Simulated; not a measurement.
# B8Au4, a composed functional: a self-consistent calculation at fixed positions

Program: an electronic-structure code (development build), plane waves with its own PAW datasets. The cell is strained, with displaced atoms. It was generated, and needn't be a real material.

## Input

Lengths are in Å, energies in eV and positions fractional. Keys for the starting density, mixing and convergence are left out.

```yaml
crystal:
  lattice:
    - [3.095383, -0.008627, -3.504676]
    - [-3.089519, 5.282347, 0.018561]
    - [3.078269, 0.005518, 3.489409]
  atoms:
    - { symbol: B, position: [0.450169, 0.345548, 0.918604] }
    - { symbol: B, position: [0.400091, 0.824827, 0.931841] }
    - { symbol: B, position: [0.918713, 0.353643, 0.427183] }
    - { symbol: B, position: [0.93795, 0.823025, 0.396269] }
    - { symbol: B, position: [0.080146, 0.172861, 0.557116] }
    - { symbol: B, position: [0.065899, 0.638277, 0.583843] }
    - { symbol: B, position: [0.593735, 0.155483, 0.09156] }
    - { symbol: B, position: [0.573154, 0.729671, 0.135396] }
    - { symbol: Au, position: [0.004164, 0.986122, 0.985353] }
    - { symbol: Au, position: [0.000962, 0.466837, 0.970665] }
    - { symbol: Au, position: [0.481972, 0.992999, 0.505479] }
    - { symbol: Au, position: [0.477422, 0.48745, 0.468367] }
kpoints:
  mp_grid: { grid: [4, 4, 4], shift: [0.5, 0.5, 0.0] }
magnetization:
  spin_polarized: false
scf:
  occupations: { method: fermi_dirac }
  lower_state_search: "off"
hamiltonian:
  pseudopotentials: { kind: paw }
  xc: { exchange: rpbe, correlation: lda }
basis:
  ecutwfc: 420
```

## Result

- Free energy: -54297.6435 eV per cell, -4524.8036 eV per atom (its zero depends on the PAW datasets)
- Energy extrapolated to zero smearing: -54297.5715 eV per cell
- Valence electrons: 100
- k-points at the start of the run: 32
- Spin: not polarised

Electrons near each atom are the smooth valence density's integral over a sphere (radii in Å: B 1.15, Au 1.40). The spheres may overlap, only waves up to 11 Å⁻¹ are summed, and the values aren't ionic charges.

| Atom | Electrons |
|---|---|
| B 1 | 2.95 |
| B 2 | 3.51 |
| B 3 | 3.62 |
| B 4 | 3.17 |
| B 5 | 3.15 |
| B 6 | 3.51 |
| B 7 | 3.22 |
| B 8 | 3.45 |
| Au 9 | 18.08 |
| Au 10 | 18.18 |
| Au 11 | 18.21 |
| Au 12 | 18.12 |

Long-wave Fourier components of the smooth valence density, as its integral over the cell times exp(-iG·r), in electrons:

| h k l | d, Å | Re | Im |
|---|---|---|---|
| 0 1 0 | 5.281 | 0.26 | -1.95 |
| 1 -1 0 | 4.253 | -1.28 | 1.72 |
| 1 0 0 | 4.242 | 0.48 | -3.99 |
| 0 0 1 | 4.234 | -0.48 | 0.41 |
| 0 1 -1 | 4.228 | 0.43 | -1.89 |
| 1 0 -1 | 3.497 | 38.4 | -3.10 |
| 1 -1 1 | 3.087 | 0.49 | -2.50 |
| 1 -1 -1 | 2.921 | -0.13 | 5.25 |
| 1 1 -1 | 2.910 | 0.77 | 1.30 |
| 1 -2 0 | 2.809 | -0.14 | -6.34 |
| 0 1 1 | 2.802 | 1.66 | 0.42 |
| 1 1 0 | 2.800 | -0.37 | -0.97 |
| 0 2 -1 | 2.797 | -1.15 | 2.53 |
| 1 -2 1 | 2.666 | 37.3 | -1.67 |

This state isn't known to be the ground state.
